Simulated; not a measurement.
# TmRh2Ge2, r2SCAN +U: a self-consistent calculation at fixed positions

Program: an electronic-structure code (development build), plane waves with its own PAW datasets. The cell is strained, with displaced atoms. It was generated, and needn't be a real material.

## Input

Lengths are in Å, energies in eV and positions fractional. Keys for the starting density, mixing and convergence are left out.

```yaml
crystal:
  lattice:
    - [0.059532, 4.001735, -0.005831]
    - [3.934428, 0.059532, 0.0225]
    - [1.968934, 2.037901, -4.891932]
  atoms:
    - { symbol: Tm, position: [0.004495, 0.99428, 0.002315], spin: 2.0 }
    - { symbol: Rh, position: [0.751982, 0.246884, 0.49705], spin: 1.0 }
    - { symbol: Rh, position: [0.255711, 0.748522, 0.50018], spin: 1.0 }
    - { symbol: Ge, position: [0.368578, 0.367998, 0.252503] }
    - { symbol: Ge, position: [0.653309, 0.632681, 0.74395] }
kpoints:
  mp_grid: { grid: [5, 5, 4], shift: [0.5, 0.0, 0.0] }
magnetization:
  spin_polarized: true
scf:
  occupations: { method: fermi_dirac }
hamiltonian:
  pseudopotentials: { kind: paw }
  xc: r2scan
  hubbard:
    projectors: all-electron-ortho-atomic
    sites:
      - { species: Rh, l: d, u_eff: 1.3 }
      - { species: Tm, l: f, u_eff: 5.76 }
basis:
  ecutwfc: 500
```

## Result

- Free energy: -34360.7033 eV per cell, -6872.1407 eV per atom (its zero depends on the PAW datasets)
- Energy extrapolated to zero smearing: -34360.6660 eV per cell
- Valence electrons: 85
- k-points at the start of the run: 51
- Spin: collinear
- Total spin moment of the cell: about 2.0 μB

Electrons near each atom are the smooth valence density's integral over a sphere (radii in Å: Tm 1.40, Rh 1.40, Ge 1.40). The spheres may overlap, only waves up to 11 Å⁻¹ are summed, and the values aren't ionic charges. The spin moments are the program's own, from other spheres that don't overlap.

| Atom | Electrons | Spin moment, μB |
|---|---|---|
| Tm 1 | 20.73 | 2.02 |
| Rh 2 | 16.86 | 0.00 |
| Rh 3 | 16.88 | 0.00 |
| Ge 4 | 13.86 | 0.00 |
| Ge 5 | 13.87 | 0.00 |

Long-wave Fourier components of the smooth valence density, as its integral over the cell times exp(-iG·r), in electrons:

| h k l | d, Å | Re | Im |
|---|---|---|---|
| 0 0 1 | 4.900 | -9.70 | -0.54 |
| 1 0 1 | 3.708 | 1.45 | 0.20 |
| 1 0 0 | 3.700 | 3.59 | 0.44 |
| 0 1 0 | 3.665 | 2.93 | 0.66 |
| 0 1 1 | 3.635 | 1.41 | 0.22 |
| 1 1 1 | 2.848 | 13.0 | -1.20 |
| 1 -1 0 | 2.763 | 13.0 | -1.40 |
| 1 0 2 | 2.534 | 24.9 | -1.33 |
| 0 1 -1 | 2.527 | 27.1 | 0.53 |
| 1 0 -1 | 2.526 | 27.7 | -1.30 |
| 0 1 2 | 2.499 | 26.5 | 0.36 |
| 1 1 0 | 2.469 | 28.7 | 0.13 |
| 1 1 2 | 2.456 | 32.9 | -0.23 |
| 0 0 2 | 2.450 | 13.9 | -0.47 |

This state isn't known to be the ground state. An open f shell has many self-consistent states, and a run often ends in a higher one.
